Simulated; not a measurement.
# CrF3, r2SCAN +U: a self-consistent calculation at fixed positions

Program: an electronic-structure code (development build), plane waves with its own PAW datasets. The cell is a known structure type with other elements put in, at an estimated volume. It was generated, and needn't be a real material.

## Input

Lengths are in Å, energies in eV and positions fractional. Keys for the starting density, mixing and convergence are left out.

```yaml
crystal:
  lattice:
    - [3.80043773, 0.0, 0.0]
    - [0.0, 3.80043773, 0.0]
    - [0.0, 0.0, 3.80043773]
  atoms:
    - { symbol: Cr, position: [0.0, 0.0, 0.0], spin: 3.0 }
    - { symbol: F, position: [0.5, 0.0, 0.0] }
    - { symbol: F, position: [0.0, 0.5, 0.0] }
    - { symbol: F, position: [0.0, 0.0, 0.5] }
kpoints:
  mp_grid: { grid: [5, 5, 5], shift: [0.0, 0.0, 0.0] }
magnetization:
  spin_polarized: true
scf:
  occupations: { method: fermi_dirac, width: 0.0743 }
hamiltonian:
  pseudopotentials: { kind: paw }
  xc: r2scan
  hubbard:
    projectors: all-electron-ortho-atomic
    sites: [{ species: Cr, l: d, u_eff: 5.39 }]
basis:
  ecutwfc: 500
```

## Result

- Free energy: -5812.9584 eV per cell, -1453.2396 eV per atom (its zero depends on the PAW datasets)
- Energy extrapolated to zero smearing: -5812.9584 eV per cell
- Valence electrons: 35
- k-points at the start of the run: 10
- Spin: collinear
- Total spin moment of the cell: about 3.0 μB

Electrons near each atom are the smooth valence density's integral over a sphere (radii in Å: Cr 1.40, F 0.96). The spheres may overlap, only waves up to 11 Å⁻¹ are summed, and the values aren't ionic charges. The spin moments are the program's own, from other spheres that don't overlap.

| Atom | Electrons | Spin moment, μB |
|---|---|---|
| Cr 1 | 14.14 | 2.42 |
| F 2 | 6.82 | 0.02 |
| F 3 | 6.82 | 0.02 |
| F 4 | 6.82 | 0.02 |

Eigenvalues of the Hubbard occupation matrices (spin up; spin down):

- Cr 1 3d: 0.20 0.20 0.97 0.97 0.97; 0.07 0.07 0.07 0.17 0.17

Long-wave Fourier components of the smooth valence density, as the integral over the cell of the density times exp(-iG·r), in electrons:

| h k l | d, Å | Re | Im |
|---|---|---|---|
| 0 0 1 | 3.800 | 16.3 | 0.00 |
| 0 1 0 | 3.800 | 16.3 | 0.00 |
| 1 0 0 | 3.800 | 16.3 | 0.00 |
| 0 1 1 | 2.687 | 3.27 | 0.00 |
| 0 1 -1 | 2.687 | 3.27 | 0.00 |
| 1 0 1 | 2.687 | 3.27 | 0.00 |
| 1 0 -1 | 2.687 | 3.27 | 0.00 |
| 1 1 0 | 2.687 | 3.27 | 0.00 |
| 1 -1 0 | 2.687 | 3.27 | 0.00 |
| 1 1 1 | 2.194 | -6.00 | 0.00 |
| 1 1 -1 | 2.194 | -6.00 | 0.00 |
| 1 -1 1 | 2.194 | -6.00 | 0.00 |
| 1 -1 -1 | 2.194 | -6.00 | 0.00 |
| 0 0 2 | 1.900 | 17.6 | 0.00 |

This state isn't known to be the ground state.
